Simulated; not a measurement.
# Sr4H4I4, PBE: a self-consistent calculation at fixed positions

Program: an electronic-structure code (development build), plane waves with its own PAW datasets. The cell is strained, with displaced atoms. It was generated, and needn't be a real material.

## Input

Lengths are in Å, energies in eV and positions fractional. Keys for the starting density, mixing and convergence are left out.

```yaml
crystal:
  lattice:
    - [8.671098, -0.067719, -0.07979]
    - [-0.033859, 4.414492, 0.009673]
    - [-0.077125, 0.018699, 8.469124]
  atoms:
    - { symbol: Sr, position: [0.992098, 0.46281, 0.198355] }
    - { symbol: Sr, position: [0.471157, 0.549852, 0.211258] }
    - { symbol: Sr, position: [0.262358, 0.974643, 0.793671] }
    - { symbol: Sr, position: [0.766961, 0.988733, 0.784056] }
    - { symbol: H, position: [0.019434, 0.992241, 0.028902] }
    - { symbol: H, position: [0.476342, 0.978476, 0.98702] }
    - { symbol: H, position: [0.234866, 0.490163, 0.001395] }
    - { symbol: H, position: [0.732854, 0.450557, 0.008205] }
    - { symbol: I, position: [0.013478, 0.521918, 0.70119] }
    - { symbol: I, position: [0.492382, 0.567865, 0.692322] }
    - { symbol: I, position: [0.246017, 0.005207, 0.289703] }
    - { symbol: I, position: [0.747366, 0.970171, 0.299706] }
kpoints:
  mp_grid: { grid: [2, 4, 2], shift: [0.0, 0.5, 0.5] }
magnetization:
  spin_polarized: false
scf:
  occupations: { method: fermi_dirac }
  lower_state_search: "off"
hamiltonian:
  pseudopotentials: { kind: paw }
  xc: pbe
basis:
  ecutwfc: 420
```

## Result

- Free energy: -44302.4496 eV per cell, -3691.8708 eV per atom (its zero depends on the PAW datasets)
- Energy extrapolated to zero smearing: -44302.4496 eV per cell
- Valence electrons: 112
- k-points at the start of the run: 8
- Spin: not polarised

Electrons near each atom are the smooth valence density's integral over a sphere (radii in Å: Sr 1.40, H 0.66, I 1.40). The spheres may overlap, only waves up to 11 Å⁻¹ are summed, and the values aren't ionic charges.

| Atom | Electrons |
|---|---|
| Sr 1 | 8.02 |
| Sr 2 | 8.04 |
| Sr 3 | 8.08 |
| Sr 4 | 7.98 |
| H 5 | 0.60 |
| H 6 | 0.61 |
| H 7 | 0.60 |
| H 8 | 0.59 |
| I 9 | 15.22 |
| I 10 | 15.22 |
| I 11 | 15.24 |
| I 12 | 15.19 |

Long-wave Fourier components of the smooth valence density, as its integral over the cell times exp(-iG·r), in electrons:

| h k l | d, Å | Re | Im |
|---|---|---|---|
| 1 0 0 | 8.669 | 0.45 | -3.56 |
| 0 0 1 | 8.468 | -5.70 | -0.54 |
| 1 0 -1 | 6.114 | 0.82 | -1.35 |
| 1 0 1 | 6.003 | 1.99 | -1.12 |
| 0 1 0 | 4.414 | 1.51 | 11.2 |
| 2 0 0 | 4.335 | -0.47 | 3.01 |
| 0 0 2 | 4.234 | -59.7 | -3.38 |
| 1 -1 0 | 3.958 | 0.23 | 8.74 |
| 0 1 1 | 3.921 | -4.96 | -25.9 |
| 1 1 0 | 3.909 | -2.01 | -4.89 |
| 0 1 -1 | 3.908 | 6.03 | 20.3 |
| 2 0 -1 | 3.887 | -1.13 | -22.7 |
| 1 0 -2 | 3.832 | 1.16 | 2.47 |
| 2 0 1 | 3.830 | -0.48 | 25.4 |

This state isn't known to be the ground state.
